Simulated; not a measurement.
# LiCd, PBE: a self-consistent calculation at fixed positions

Program: an electronic-structure code (development build), plane waves with its own PAW datasets. The cell is a known structure type with other elements put in, then strained and with its atoms displaced. It was generated, and needn't be a real material.

## Input

Lengths are in Å, energies in eV and positions fractional. Keys for the starting density, mixing and convergence are left out.

```yaml
crystal:
  lattice:
    - [3.216632, -0.031986, 0.043622]
    - [-0.031986, 3.231469, 0.0132]
    - [0.043622, 0.0132, 3.299379]
  atoms:
    - { symbol: Li, position: [0.990191, 0.000705, 0.994367] }
    - { symbol: Cd, position: [0.486421, 0.512534, 0.506697] }
kpoints:
  mp_grid: { grid: [6, 6, 6], shift: [0.5, 0.5, 0.0] }
magnetization:
  spin_polarized: false
scf:
  occupations: { method: fermi_dirac }
  lower_state_search: "off"
hamiltonian:
  pseudopotentials: { kind: paw }
  xc: pbe
basis:
  ecutwfc: 420
```

## Result

- Free energy: -8459.6576 eV per cell, -4229.8288 eV per atom (its zero depends on the PAW datasets)
- Energy extrapolated to zero smearing: -8459.6477 eV per cell
- Valence electrons: 23
- k-points at the start of the run: 108
- Spin: not polarised

Electrons near each atom are the smooth valence density's integral over a sphere (radii in Å: Li 1.40, Cd 1.40). The spheres may overlap, only waves up to 11 Å⁻¹ are summed, and the values aren't ionic charges.

| Atom | Electrons |
|---|---|
| Li 1 | 2.83 |
| Cd 2 | 18.77 |

Long-wave Fourier components of the smooth valence density, as its integral over the cell times exp(-iG·r), in electrons:

| h k l | d, Å | Re | Im |
|---|---|---|---|
| 0 0 1 | 3.298 | -12.3 | 0.67 |
| 0 1 0 | 3.231 | -12.1 | 1.10 |
| 1 0 0 | 3.215 | -12.1 | -1.08 |
| 1 0 1 | 2.334 | 12.5 | 0.63 |
| 0 1 1 | 2.318 | 12.4 | -1.26 |
| 1 -1 0 | 2.302 | 12.2 | 1.86 |
| 0 1 -1 | 2.298 | 12.3 | -0.46 |
| 1 0 -1 | 2.272 | 12.1 | 1.39 |
| 1 1 0 | 2.257 | 12.1 | 0.16 |
| 1 -1 1 | 1.900 | -7.12 | -0.90 |
| 1 1 1 | 1.884 | -7.09 | 0.44 |
| 1 -1 -1 | 1.876 | -6.86 | -1.69 |
| 1 1 -1 | 1.841 | -6.83 | -0.37 |
| 0 0 2 | 1.649 | 8.29 | -0.49 |

This state isn't known to be the ground state.
